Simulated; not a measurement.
# Sb2Be2Na2, PBE with spin-orbit coupling: a self-consistent calculation at fixed positions

Program: an electronic-structure code (development build), plane waves with its own PAW datasets. The cell is a known structure type with other elements put in, at an estimated volume, with no exact symmetry. It was generated, and needn't be a real material.

## Input

Lengths are in Å, energies in eV and positions fractional. Keys for the starting density, mixing and convergence are left out.

```yaml
crystal:
  lattice:
    - [4.23066781, 0.00556234, -0.00130386]
    - [-2.11051677, 3.64478856, 0.00372806]
    - [-0.00293243, 0.00798755, 9.47918886]
  atoms:
    - { symbol: Sb, position: [0.317412, 0.655824, 0.248155] }
    - { symbol: Sb, position: [0.664399, 0.331103, 0.752183] }
    - { symbol: Be, position: [0.334348, 0.648557, 0.749863] }
    - { symbol: Be, position: [0.673673, 0.327111, 0.246789] }
    - { symbol: Na, position: [0.020505, 0.01582, 0.002125] }
    - { symbol: Na, position: [0.994403, 0.982013, 0.500392] }
kpoints:
  mp_grid: { grid: [5, 5, 2], shift: [0.5, 0.0, 0.5] }
magnetization:
  noncollinear: true
  spin_orbit: true
scf:
  occupations: { method: fermi_dirac }
hamiltonian:
  pseudopotentials: { kind: paw_fr }
  xc: pbe
basis:
  ecutwfc: 420
```

## Result

- Free energy: -16133.2199 eV per cell, -2688.8700 eV per atom (its zero depends on the PAW datasets)
- Energy extrapolated to zero smearing: -16133.2191 eV per cell
- Valence electrons: 52
- k-points at the start of the run: 25
- Spin: spinor wavefunctions, with every site's spin moment under 0.01 μB

Electrons near each atom are the smooth valence density's integral over a sphere (radii in Å: Sb 1.40, Be 1.31, Na 1.40). The spheres may overlap, only waves up to 11 Å⁻¹ are summed, and the values aren't ionic charges.

| Atom | Electrons |
|---|---|
| Sb 1 | 13.28 |
| Sb 2 | 13.27 |
| Be 3 | 1.76 |
| Be 4 | 1.76 |
| Na 5 | 8.20 |
| Na 6 | 8.19 |

Long-wave Fourier components of the smooth valence density, as the integral over the cell of the density times exp(-iG·r), in electrons:

| h k l | d, Å | Re | Im |
|---|---|---|---|
| 0 0 1 | 9.479 | 0.39 | -0.09 |
| 0 0 2 | 4.740 | -10.9 | -0.25 |
| 1 0 0 | 3.664 | 3.83 | -1.20 |
| 1 -1 0 | 3.656 | 2.79 | -0.86 |
| 0 1 0 | 3.648 | 2.48 | -0.41 |
| 1 0 1 | 3.418 | -16.4 | -2.23 |
| 1 0 -1 | 3.417 | 16.1 | -0.01 |
| 1 -1 -1 | 3.412 | -15.8 | -0.02 |
| 1 -1 1 | 3.409 | 15.6 | 0.63 |
| 0 1 1 | 3.406 | 15.4 | -0.99 |
| 0 1 -1 | 3.402 | -15.7 | -2.04 |
| 0 0 3 | 3.160 | -0.74 | -0.22 |
| 1 0 2 | 2.899 | 21.1 | -0.41 |
| 1 0 -2 | 2.898 | 21.9 | 0.07 |

This state isn't known to be the ground state.
